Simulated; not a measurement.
# W3Al6, r2SCAN: a self-consistent calculation at fixed positions

Program: an electronic-structure code (development build), plane waves with its own PAW datasets. The cell is a slab in vacuum. It was generated, and needn't be a real material.

## Input

Lengths are in Å, energies in eV and positions fractional. Keys for the starting density, mixing and convergence are left out.

```yaml
crystal:
  lattice:
    - [5.000031, 0.0, 0.0]
    - [0.181545, 6.869996, 0.0]
    - [0.0, 0.0, 20.63219243]
  atoms:
    - { symbol: W, position: [0.048353, 0.165835, 0.58465525] }
    - { symbol: W, position: [0.322023, 0.877809, 0.48752997] }
    - { symbol: W, position: [0.52017, 0.49328, 0.58802246] }
    - { symbol: Al, position: [0.063996, 0.171801, 0.46499223] }
    - { symbol: Al, position: [0.761706, 0.852486, 0.41197755] }
    - { symbol: Al, position: [0.576867, 0.534855, 0.46132164] }
    - { symbol: Al, position: [0.544041, 0.147605, 0.52270657] }
    - { symbol: Al, position: [0.781547, 0.782143, 0.56123214] }
    - { symbol: Al, position: [0.058911, 0.521842, 0.53339673] }
kpoints:
  mp_grid: { grid: [4, 3, 1], shift: [0.0, 0.5, 0.0] }
magnetization:
  spin_polarized: false
scf:
  occupations: { method: methfessel_paxton, width: 0.0582 }
  lower_state_search: "off"
hamiltonian:
  pseudopotentials: { kind: paw }
  xc: r2scan
efield:
  axis: 3
  dipole_correction: true
  amplitude: -0.273
basis:
  ecutwfc: 500
```

## Result

- Free energy: -34420.4474 eV per cell, -3824.4942 eV per atom (its zero depends on the PAW datasets)
- Energy extrapolated to zero smearing: -34420.4473 eV per cell
- Valence electrons: 60
- k-points at the start of the run: 7
- Spin: not polarised

Electrons near each atom are the smooth valence density's integral over a sphere (radii in Å: W 1.40, Al 1.40). The spheres may overlap, only waves up to 11 Å⁻¹ are summed, and the values aren't ionic charges.

| Atom | Electrons |
|---|---|
| W 1 | 12.18 |
| W 2 | 12.46 |
| W 3 | 12.26 |
| Al 4 | 2.31 |
| Al 5 | 1.82 |
| Al 6 | 2.06 |
| Al 7 | 2.47 |
| Al 8 | 2.30 |
| Al 9 | 2.35 |

Long-wave Fourier components of the smooth valence density, as its integral over the cell times exp(-iG·r), in electrons:

| h k l | d, Å | Re | Im |
|---|---|---|---|
| 0 0 1 | 20.632 | -53.9 | 12.5 |
| 0 0 2 | 10.316 | 38.1 | -20.3 |
| 0 0 3 | 6.877 | -18.7 | 20.9 |
| 0 1 0 | 6.870 | 2.58 | -1.54 |
| 0 1 1 | 6.518 | 2.76 | -3.98 |
| 0 1 -1 | 6.518 | -9.43 | 4.80 |
| 0 1 2 | 5.718 | -4.89 | 9.79 |
| 0 1 -2 | 5.718 | 15.4 | -4.72 |
| 0 0 4 | 5.158 | 2.20 | -15.0 |
| 1 0 0 | 4.998 | -4.82 | -8.59 |
| 0 1 3 | 4.860 | 3.60 | -14.0 |
| 0 1 -3 | 4.860 | -18.6 | 1.64 |
| 1 0 1 | 4.858 | 5.00 | 8.71 |
| 1 0 -1 | 4.858 | 4.24 | 8.39 |

This state isn't known to be the ground state.
